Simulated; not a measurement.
# CsEuCl3, PBE: a self-consistent calculation at fixed positions

Program: an electronic-structure code (development build), plane waves with its own PAW datasets. The cell matches entry 2101581 of the Crystallography Open Database, at 0.999 times its volume per atom.

## Input

Lengths are in Å, energies in eV and positions fractional. Keys for the starting density, mixing and convergence are left out.

```yaml
crystal:
  lattice:
    - [5.585433, 0.0, 0.0]
    - [0.0, 5.585433, 0.0]
    - [0.0, 0.0, 5.616419]
  atoms:
    - { symbol: Cs, position: [0.0, 0.0, 0.0] }
    - { symbol: Eu, position: [0.5, 0.5, 0.512] }
    - { symbol: Cl, position: [0.5, 0.5, 0.974] }
    - { symbol: Cl, position: [0.0, 0.5, 0.5] }
    - { symbol: Cl, position: [0.5, 0.0, 0.5] }
kpoints:
  mp_grid: { grid: [3, 3, 3], shift: [0.5, 0.5, 0.0] }
magnetization:
  spin_polarized: false
scf:
  occupations: { method: fermi_dirac }
  lower_state_search: "off"
hamiltonian:
  pseudopotentials: { kind: paw }
  xc: pbe
basis:
  ecutwfc: 420
```

## Result

- Free energy: -17679.7788 eV per cell, -3535.9558 eV per atom (its zero depends on the PAW datasets)
- Energy extrapolated to zero smearing: -17679.3074 eV per cell
- Valence electrons: 47
- k-points at the start of the run: 6
- Spin: not polarised

Electrons near each atom are the smooth valence density's integral over a sphere (radii in Å: Cs 1.40, Eu 1.40, Cl 1.28). The spheres may overlap, only waves up to 11 Å⁻¹ are summed, and the values aren't ionic charges.

| Atom | Electrons |
|---|---|
| Cs 1 | 6.67 |
| Eu 2 | 14.85 |
| Cl 3 | 6.26 |
| Cl 4 | 6.25 |
| Cl 5 | 6.25 |

Long-wave Fourier components of the smooth valence density, as its integral over the cell times exp(-iG·r), in electrons:

| h k l | d, Å | Re | Im |
|---|---|---|---|
| 0 0 1 | 5.616 | -13.6 | 2.03 |
| 0 1 0 | 5.585 | -13.5 | 0.00 |
| 1 0 0 | 5.585 | -13.5 | 0.00 |
| 0 1 1 | 3.960 | 11.7 | -1.70 |
| 0 1 -1 | 3.960 | 11.7 | 1.70 |
| 1 0 1 | 3.960 | 11.7 | -1.70 |
| 1 0 -1 | 3.960 | 11.7 | 1.70 |
| 1 1 0 | 3.950 | 11.6 | 0.00 |
| 1 -1 0 | 3.950 | 11.6 | 0.00 |
| 1 1 1 | 3.231 | 4.79 | 1.44 |
| 1 1 -1 | 3.231 | 4.79 | -1.44 |
| 1 -1 1 | 3.231 | 4.79 | 1.44 |
| 1 -1 -1 | 3.231 | 4.79 | -1.44 |
| 0 0 2 | 2.808 | 21.1 | -0.32 |

This state isn't known to be the ground state.
